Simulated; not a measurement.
# PtCrS2, PBE: a self-consistent calculation at fixed positions

Program: an electronic-structure code (development build), plane waves with its own PAW datasets. The cell is a known structure type with other elements put in, at an estimated volume. It was generated, and needn't be a real material.

## Input

Lengths are in Å, energies in eV and positions fractional. Keys for the starting density, mixing and convergence are left out.

```yaml
crystal:
  lattice:
    - [3.56015782, 0.0, 0.0]
    - [-1.78007891, 3.08318974, 0.0]
    - [0.0, -2.0554568, 6.37368692]
  atoms:
    - { symbol: Pt, position: [0.1481, 0.2962, 0.4443] }
    - { symbol: Cr, position: [0.0, 0.0, 0.0], spin: 3, spin_axis: [1.0, 0.0, 0.0] }
    - { symbol: S, position: [0.2657, 0.5314, 0.7971] }
    - { symbol: S, position: [0.7425, 0.485, 0.2275] }
kpoints:
  mp_grid: { grid: [6, 6, 3], shift: [0.0, 0.5, 0.0] }
magnetization:
  noncollinear: true
  spin_orbit: false
  spin_spiral: { q: [0.0, 0.0, 0.0] }
scf:
  occupations: { method: fermi_dirac }
hamiltonian:
  pseudopotentials: { kind: paw }
  xc: pbe
basis:
  ecutwfc: 420
```

## Result

- Free energy: -17706.0030 eV per cell, -4426.5007 eV per atom (its zero depends on the PAW datasets)
- Energy extrapolated to zero smearing: -17705.9661 eV per cell
- Valence electrons: 44
- k-points at the start of the run: 33
- Spin: spinor wavefunctions

Electrons near each atom are the smooth valence density's integral over a sphere (radii in Å: Pt 1.40, Cr 1.40, S 1.32). The spheres may overlap, only waves up to 11 Å⁻¹ are summed, and the values aren't ionic charges. The spin moments are the program's own, under a smooth weight round each atom that overlaps its neighbours', so an atom can show some of a neighbour's spin and they needn't add up to the total. Each is in the spiral's frame at its atom.

| Atom | Electrons | Spin moment (x, y, z), μB |
|---|---|---|
| Pt 1 | 17.04 | -0.19, 0.00, 0.00 |
| Cr 2 | 13.33 | 2.48, 0.00, 0.00 |
| S 3 | 5.55 | -0.03, 0.00, 0.00 |
| S 4 | 5.50 | -0.06, 0.00, 0.00 |

Long-wave Fourier components of the smooth valence density, as its integral over the cell times exp(-iG·r), in electrons:

| h k l | d, Å | Re | Im |
|---|---|---|---|
| 0 0 1 | 6.374 | -0.26 | -5.57 |
| 0 0 2 | 3.187 | 13.4 | 8.18 |
| 0 1 -1 | 3.044 | 15.6 | 8.81 |
| 1 0 0 | 3.044 | 15.6 | -8.81 |
| 1 -1 0 | 3.044 | 15.6 | 8.81 |
| 1 0 -1 | 2.934 | 1.30 | 9.90 |
| 1 -1 1 | 2.934 | 1.30 | -9.90 |
| 0 1 0 | 2.934 | 1.30 | -9.90 |
| 0 1 -2 | 2.591 | 4.27 | -4.72 |
| 1 0 1 | 2.591 | 4.27 | 4.72 |
| 1 -1 -1 | 2.591 | 4.27 | -4.72 |
| 0 1 1 | 2.400 | 6.21 | 8.57 |
| 1 0 -2 | 2.400 | 6.21 | -8.56 |
| 1 -1 2 | 2.400 | 6.21 | 8.56 |

This state isn't known to be the ground state.
